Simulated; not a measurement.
# Ge6Ti8, PBE: a self-consistent calculation at fixed positions

Program: an electronic-structure code (development build), plane waves with its own PAW datasets. The cell is a known structure type with other elements put in, at an estimated volume. It was generated, and needn't be a real material.

## Input

Lengths are in Å, energies in eV and positions fractional. Keys for the starting density, mixing and convergence are left out.

```yaml
crystal:
  lattice:
    - [-3.749818, 3.749818, 3.749818]
    - [3.749818, -3.749818, 3.749818]
    - [3.749818, 3.749818, -3.749818]
  atoms:
    - { symbol: Ge, position: [0.25, 0.625, 0.375] }
    - { symbol: Ge, position: [0.375, 0.25, 0.625] }
    - { symbol: Ge, position: [0.75, 0.875, 0.125] }
    - { symbol: Ge, position: [0.125, 0.75, 0.875] }
    - { symbol: Ge, position: [0.625, 0.375, 0.25] }
    - { symbol: Ge, position: [0.875, 0.125, 0.75] }
    - { symbol: Ti, position: [0.148, 0.148, 0.148] }
    - { symbol: Ti, position: [0.852, 0.5, 0.0] }
    - { symbol: Ti, position: [0.5, 0.0, 0.352] }
    - { symbol: Ti, position: [0.0, 0.852, 0.5] }
    - { symbol: Ti, position: [0.352, 0.5, 0.0] }
    - { symbol: Ti, position: [0.648, 0.648, 0.648] }
    - { symbol: Ti, position: [0.0, 0.352, 0.5] }
    - { symbol: Ti, position: [0.5, 0.0, 0.852] }
kpoints:
  mp_grid: { grid: [4, 4, 4], shift: [0.0, 0.0, 0.0] }
magnetization:
  spin_polarized: false
scf:
  occupations: { method: fermi_dirac, width: 0.0171 }
  lower_state_search: "off"
hamiltonian:
  pseudopotentials: { kind: paw }
  xc: pbe
basis:
  ecutwfc: 420
```

## Result

- Free energy: -45775.1967 eV per cell, -3269.6569 eV per atom (its zero depends on the PAW datasets)
- Energy extrapolated to zero smearing: -45775.1927 eV per cell
- Valence electrons: 180
- k-points at the start of the run: 8
- Spin: not polarised

Electrons near each atom are the smooth valence density's integral over a sphere (radii in Å: Ge 1.40, Ti 1.40). The spheres may overlap, only waves up to 11 Å⁻¹ are summed, and the values aren't ionic charges.

| Atom | Electrons |
|---|---|
| Ge 1 | 13.43 |
| Ge 2 | 13.43 |
| Ge 3 | 13.43 |
| Ge 4 | 13.43 |
| Ge 5 | 13.43 |
| Ge 6 | 13.43 |
| Ti 7 | 11.21 |
| Ti 8 | 11.21 |
| Ti 9 | 11.21 |
| Ti 10 | 11.21 |
| Ti 11 | 11.21 |
| Ti 12 | 11.21 |
| Ti 13 | 11.21 |
| Ti 14 | 11.21 |

Long-wave Fourier components of the smooth valence density, as its integral over the cell times exp(-iG·r), in electrons:

| h k l | d, Å | Re | Im |
|---|---|---|---|
| 0 1 1 | 3.062 | 0.55 | 13.5 |
| 0 1 -2 | 3.062 | 0.55 | 13.5 |
| 0 2 -1 | 3.062 | -0.55 | 13.5 |
| 1 0 1 | 3.062 | 0.55 | 13.5 |
| 1 0 -2 | 3.062 | -0.55 | -13.5 |
| 1 1 0 | 3.062 | 0.55 | 13.5 |
| 1 1 -2 | 3.062 | -0.55 | -13.5 |
| 1 -2 1 | 3.062 | -0.55 | -13.5 |
| 2 0 -1 | 3.062 | 0.55 | -13.5 |
| 2 -1 0 | 3.062 | -0.55 | 13.5 |
| 1 -2 0 | 3.062 | 0.55 | 13.5 |
| 2 -1 -1 | 3.062 | -0.55 | 13.5 |
| 2 0 0 | 2.651 | 0.66 | 0.00 |
| 0 0 2 | 2.651 | 0.66 | 0.00 |

This state isn't known to be the ground state.
